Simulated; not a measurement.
# S8Lu4Ru2, r2SCAN: a self-consistent calculation at fixed positions

Program: an electronic-structure code (development build), plane waves with its own PAW datasets. The cell is a known structure type with other elements put in, then strained and with its atoms displaced. It was generated, and needn't be a real material.

## Input

Lengths are in Å, energies in eV and positions fractional. Keys for the starting density, mixing and convergence are left out.

```yaml
crystal:
  lattice:
    - [-0.009617, 5.19564, 5.217859]
    - [5.239733, -0.016496, 5.224737]
    - [5.251501, 5.214286, -0.028263]
  atoms:
    - { symbol: S, position: [0.386723, 0.377163, 0.370636] }
    - { symbol: S, position: [0.41028, 0.873336, 0.852153] }
    - { symbol: S, position: [0.380501, 0.356642, 0.88523] }
    - { symbol: S, position: [0.87333, 0.399336, 0.857053] }
    - { symbol: S, position: [0.872674, 0.377669, 0.388134] }
    - { symbol: S, position: [0.873915, 0.864164, 0.88729] }
    - { symbol: S, position: [0.368932, 0.887825, 0.368958] }
    - { symbol: S, position: [0.889367, 0.869968, 0.389381] }
    - { symbol: Lu, position: [0.625817, 0.641339, 0.614339] }
    - { symbol: Lu, position: [0.114722, 0.613837, 0.63051] }
    - { symbol: Lu, position: [0.621851, 0.62782, 0.139061] }
    - { symbol: Lu, position: [0.639411, 0.130212, 0.616955] }
    - { symbol: Ru, position: [0.997423, 0.999653, 0.008746] }
    - { symbol: Ru, position: [0.266596, 0.253308, 0.250924] }
kpoints:
  mp_grid: { grid: [3, 3, 3], shift: [0.5, 0.5, 0.0] }
magnetization:
  spin_polarized: false
scf:
  occupations: { method: fermi_dirac, width: 0.0634 }
  lower_state_search: "off"
hamiltonian:
  pseudopotentials: { kind: paw }
  xc: r2scan
basis:
  ecutwfc: 500
```

## Result

- Free energy: -78021.1836 eV per cell, -5572.9417 eV per atom (its zero depends on the PAW datasets)
- Energy extrapolated to zero smearing: -78021.1193 eV per cell
- Valence electrons: 180
- k-points at the start of the run: 14
- Spin: not polarised

Electrons near each atom are the smooth valence density's integral over a sphere (radii in Å: S 1.32, Lu 1.40, Ru 1.40). The spheres may overlap, only waves up to 11 Å⁻¹ are summed, and the values aren't ionic charges.

| Atom | Electrons |
|---|---|
| S 1 | 5.71 |
| S 2 | 5.58 |
| S 3 | 5.58 |
| S 4 | 5.62 |
| S 5 | 5.59 |
| S 6 | 5.59 |
| S 7 | 5.63 |
| S 8 | 5.68 |
| Lu 9 | 23.10 |
| Lu 10 | 23.15 |
| Lu 11 | 23.07 |
| Lu 12 | 23.11 |
| Ru 13 | 15.07 |
| Ru 14 | 15.43 |

Long-wave Fourier components of the smooth valence density, as its integral over the cell times exp(-iG·r), in electrons:

| h k l | d, Å | Re | Im |
|---|---|---|---|
| 0 0 1 | 6.065 | -21.2 | 14.9 |
| 0 1 0 | 6.047 | -17.8 | 18.2 |
| 1 0 0 | 6.036 | -17.5 | 21.0 |
| 1 1 1 | 6.021 | -16.7 | -18.5 |
| 0 1 1 | 5.250 | 1.19 | -0.50 |
| 1 1 0 | 5.235 | -4.32 | 1.77 |
| 1 0 1 | 5.213 | -0.99 | 0.99 |
| 1 0 -1 | 3.715 | 22.6 | -8.00 |
| 0 1 -1 | 3.707 | 22.4 | -0.09 |
| 1 1 2 | 3.700 | 22.7 | 2.67 |
| 1 2 1 | 3.700 | 22.3 | 4.45 |
| 1 -1 0 | 3.699 | 22.3 | 1.27 |
| 2 1 1 | 3.682 | 22.1 | -8.60 |
| 0 1 2 | 3.169 | 37.9 | 30.6 |

This state isn't known to be the ground state.
